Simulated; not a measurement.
# Cl6Fe2SbBr3F, r2SCAN: a self-consistent calculation at fixed positions

Program: an electronic-structure code (development build), plane waves with its own PAW datasets. The cell is a crystal's, with a point defect. It was generated, and needn't be a real material.

## Input

Lengths are in Å, energies in eV and positions fractional. Keys for the starting density, mixing and convergence are left out.

```yaml
crystal:
  lattice:
    - [6.841576, -0.00595, -0.010696]
    - [1.061985, 6.835932, -0.019385]
    - [0.8959, 0.103654, 7.368835]
  atoms:
    - { symbol: Cl, position: [0.71931, 0.695402, 0.436234] }
    - { symbol: Cl, position: [0.287481, 0.303033, 0.557115] }
    - { symbol: Cl, position: [0.841187, 0.221912, 0.505114] }
    - { symbol: Cl, position: [0.158794, 0.779155, 0.496428] }
    - { symbol: Fe, position: [0.497003, 0.243291, 0.904971] }
    - { symbol: Fe, position: [0.519453, 0.749577, 0.095449] }
    - { symbol: Sb, position: [0.999738, 0.49942, 0.494253] }
    - { symbol: Br, position: [0.652497, 0.23141, 0.160555] }
    - { symbol: Br, position: [0.339655, 0.76654, 0.837784] }
    - { symbol: Br, position: [0.005789, 0.999531, 0.993472] }
    - { symbol: Cl, position: [0.110872, 0.482975, 0.198087] }
    - { symbol: Cl, position: [0.904395, 0.522042, 0.792895] }
    - { symbol: F, position: [0.33792, 0.051603, 0.324681] }
kpoints:
  mp_grid: { grid: [3, 3, 3], shift: [0.0, 0.5, 0.5] }
magnetization:
  spin_polarized: false
scf:
  occupations: { method: methfessel_paxton, width: 0.0153 }
  lower_state_search: "off"
hamiltonian:
  pseudopotentials: { kind: paw }
  xc: r2scan
basis:
  ecutwfc: 500
```

## Result

- Free energy: -31154.6497 eV per cell, -2396.5115 eV per atom (its zero depends on the PAW datasets)
- Energy extrapolated to zero smearing: -31154.6494 eV per cell
- Valence electrons: 117
- k-points at the start of the run: 14
- Spin: not polarised

Electrons near each atom are the smooth valence density's integral over a sphere (radii in Å: Cl 1.28, Fe 1.40, Sb 1.40, Br 1.40, F 0.96). The spheres may overlap, only waves up to 11 Å⁻¹ are summed, and the values aren't ionic charges.

| Atom | Electrons |
|---|---|
| Cl 1 | 6.30 |
| Cl 2 | 6.27 |
| Cl 3 | 6.26 |
| Cl 4 | 6.25 |
| Fe 5 | 14.90 |
| Fe 6 | 14.78 |
| Sb 7 | 13.60 |
| Br 8 | 6.02 |
| Br 9 | 5.99 |
| Br 10 | 5.85 |
| Cl 11 | 6.31 |
| Cl 12 | 6.33 |
| F 13 | 6.58 |

Long-wave Fourier components of the smooth valence density, as its integral over the cell times exp(-iG·r), in electrons:

| h k l | d, Å | Re | Im |
|---|---|---|---|
| 0 0 1 | 7.370 | -0.08 | -6.47 |
| 0 1 0 | 6.836 | -12.8 | -1.99 |
| 1 0 0 | 6.716 | -6.37 | -5.13 |
| 1 0 1 | 5.278 | -31.7 | 6.67 |
| 1 1 0 | 5.197 | -15.1 | -3.42 |
| 0 1 1 | 5.041 | 21.2 | -3.67 |
| 0 1 -1 | 4.984 | 5.36 | 5.71 |
| 1 0 -1 | 4.700 | -31.6 | -0.14 |
| 1 -1 0 | 4.467 | -19.5 | -6.74 |
| 1 1 1 | 4.460 | 5.41 | 7.58 |
| 1 1 -1 | 4.063 | 25.3 | -3.24 |
| 1 -1 1 | 3.944 | 19.6 | 3.10 |
| 1 -1 -1 | 3.708 | -2.53 | 2.49 |
| 0 0 2 | 3.685 | 23.9 | 5.55 |

This state isn't known to be the ground state.
